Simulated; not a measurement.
# TaC, r2SCAN: a self-consistent calculation at fixed positions

Program: an electronic-structure code (development build), plane waves with its own PAW datasets. The cell matches entry 1011324 of the Crystallography Open Database, at 1.028 times its volume per atom.

## Input

Lengths are in Å, energies in eV and positions fractional. Keys for the starting density, mixing and convergence are left out.

```yaml
crystal:
  lattice:
    - [0.0, 2.26611253, 2.26611253]
    - [2.26611253, 0.0, 2.26611253]
    - [2.26611253, 2.26611253, 0.0]
  atoms:
    - { symbol: Ta, position: [0.0, 0.0, 0.0] }
    - { symbol: C, position: [0.5, 0.5, 0.5] }
kpoints:
  mp_grid: { grid: [7, 7, 7], shift: [0.0, 0.0, 0.0] }
magnetization:
  spin_polarized: false
scf:
  occupations: { method: methfessel_paxton, width: 0.0213 }
  lower_state_search: "off"
hamiltonian:
  pseudopotentials: { kind: paw }
  xc: r2scan
basis:
  ecutwfc: 500
```

## Result

- Free energy: -10197.3179 eV per cell, -5098.6590 eV per atom (its zero depends on the PAW datasets)
- Energy extrapolated to zero smearing: -10197.3178 eV per cell
- Valence electrons: 17
- k-points at the start of the run: 20
- Spin: not polarised

Electrons near each atom are the smooth valence density's integral over a sphere (radii in Å: Ta 1.40, C 1.06). The spheres may overlap, only waves up to 11 Å⁻¹ are summed, and the values aren't ionic charges.

| Atom | Electrons |
|---|---|
| Ta 1 | 11.41 |
| C 2 | 4.02 |

Long-wave Fourier components of the smooth valence density, as its integral over the cell times exp(-iG·r), in electrons:

| h k l | d, Å | Re | Im |
|---|---|---|---|
| 0 0 1 | 2.617 | 3.41 | 0.00 |
| 0 1 0 | 2.617 | 3.41 | 0.00 |
| 1 0 0 | 2.617 | 3.41 | 0.00 |
| 1 1 1 | 2.617 | 3.41 | 0.00 |
| 0 1 1 | 2.266 | 5.99 | 0.00 |
| 1 0 1 | 2.266 | 5.99 | 0.00 |
| 1 1 0 | 2.266 | 5.99 | 0.00 |
| 1 2 1 | 1.602 | 2.54 | 0.00 |
| 2 1 1 | 1.602 | 2.54 | 0.00 |
| 0 1 -1 | 1.602 | 2.54 | 0.00 |
| 1 0 -1 | 1.602 | 2.54 | 0.00 |
| 1 1 2 | 1.602 | 2.54 | 0.00 |
| 1 -1 0 | 1.602 | 2.54 | 0.00 |
| 0 1 2 | 1.367 | 0.84 | 0.00 |

This state isn't known to be the ground state.
